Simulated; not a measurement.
# Pd4Ta4B8, r2SCAN: a self-consistent calculation at fixed positions

Program: an electronic-structure code (development build), plane waves with its own PAW datasets. The cell is a known structure type with other elements put in, then strained and with its atoms displaced. It was generated, and needn't be a real material.

## Input

Lengths are in Å, energies in eV and positions fractional. Keys for the starting density, mixing and convergence are left out.

```yaml
crystal:
  lattice:
    - [6.388122, 0.03045, 0.001233]
    - [0.015646, 3.236238, 0.022365]
    - [0.001668, 0.058873, 8.581448]
  atoms:
    - { symbol: Pd, position: [0.998359, 0.254814, 0.615889] }
    - { symbol: Pd, position: [0.478813, 0.749072, 0.116898] }
    - { symbol: Pd, position: [0.514333, 0.292004, 0.889464] }
    - { symbol: Pd, position: [0.003607, 0.732146, 0.380256] }
    - { symbol: Ta, position: [0.137317, 0.261604, 0.131987] }
    - { symbol: Ta, position: [0.384344, 0.747661, 0.624525] }
    - { symbol: Ta, position: [0.618704, 0.27696, 0.37132] }
    - { symbol: Ta, position: [0.879641, 0.728001, 0.881732] }
    - { symbol: B, position: [0.17248, 0.235756, 0.850284] }
    - { symbol: B, position: [0.316206, 0.763679, 0.337488] }
    - { symbol: B, position: [0.674059, 0.234561, 0.665404] }
    - { symbol: B, position: [0.83554, 0.726336, 0.160638] }
    - { symbol: B, position: [0.258754, 0.252963, 0.405173] }
    - { symbol: B, position: [0.257967, 0.745852, 0.897944] }
    - { symbol: B, position: [0.761894, 0.245459, 0.098329] }
    - { symbol: B, position: [0.763921, 0.728495, 0.596704] }
kpoints:
  mp_grid: { grid: [3, 6, 2], shift: [0.0, 0.0, 0.5] }
magnetization:
  spin_polarized: false
scf:
  occupations: { method: fermi_dirac, width: 0.0139 }
  lower_state_search: "off"
hamiltonian:
  pseudopotentials: { kind: paw }
  xc: r2scan
basis:
  ecutwfc: 500
```

## Result

- Free energy: -68977.8025 eV per cell, -4311.1127 eV per atom (its zero depends on the PAW datasets)
- Energy extrapolated to zero smearing: -68977.8012 eV per cell
- Valence electrons: 148
- k-points at the start of the run: 18
- Spin: not polarised

Electrons near each atom are the smooth valence density's integral over a sphere (radii in Å: Pd 1.40, Ta 1.40, B 1.15). The spheres may overlap, only waves up to 11 Å⁻¹ are summed, and the values aren't ionic charges.

| Atom | Electrons |
|---|---|
| Pd 1 | 17.89 |
| Pd 2 | 17.90 |
| Pd 3 | 17.91 |
| Pd 4 | 17.96 |
| Ta 5 | 11.25 |
| Ta 6 | 11.15 |
| Ta 7 | 11.16 |
| Ta 8 | 11.19 |
| B 9 | 3.20 |
| B 10 | 3.39 |
| B 11 | 3.21 |
| B 12 | 3.21 |
| B 13 | 3.25 |
| B 14 | 3.22 |
| B 15 | 3.15 |
| B 16 | 3.15 |

Long-wave Fourier components of the smooth valence density, as its integral over the cell times exp(-iG·r), in electrons:

| h k l | d, Å | Re | Im |
|---|---|---|---|
| 0 0 1 | 8.581 | 0.88 | -1.76 |
| 1 0 0 | 6.388 | -0.51 | -1.69 |
| 1 0 1 | 5.125 | -26.6 | -0.32 |
| 1 0 -1 | 5.123 | -19.8 | -0.48 |
| 0 0 2 | 4.290 | 5.55 | 0.05 |
| 1 0 2 | 3.562 | -13.1 | 1.03 |
| 1 0 -2 | 3.561 | 11.2 | 0.11 |
| 0 1 0 | 3.236 | -7.95 | 0.37 |
| 2 0 0 | 3.194 | 39.6 | 1.56 |
| 0 1 1 | 3.042 | 12.5 | -0.28 |
| 0 1 -1 | 3.014 | -15.1 | 0.95 |
| 2 0 1 | 2.994 | -12.9 | 1.99 |
| 2 0 -1 | 2.993 | 10.3 | 0.37 |
| 1 1 0 | 2.898 | 3.46 | -1.50 |

This state isn't known to be the ground state.
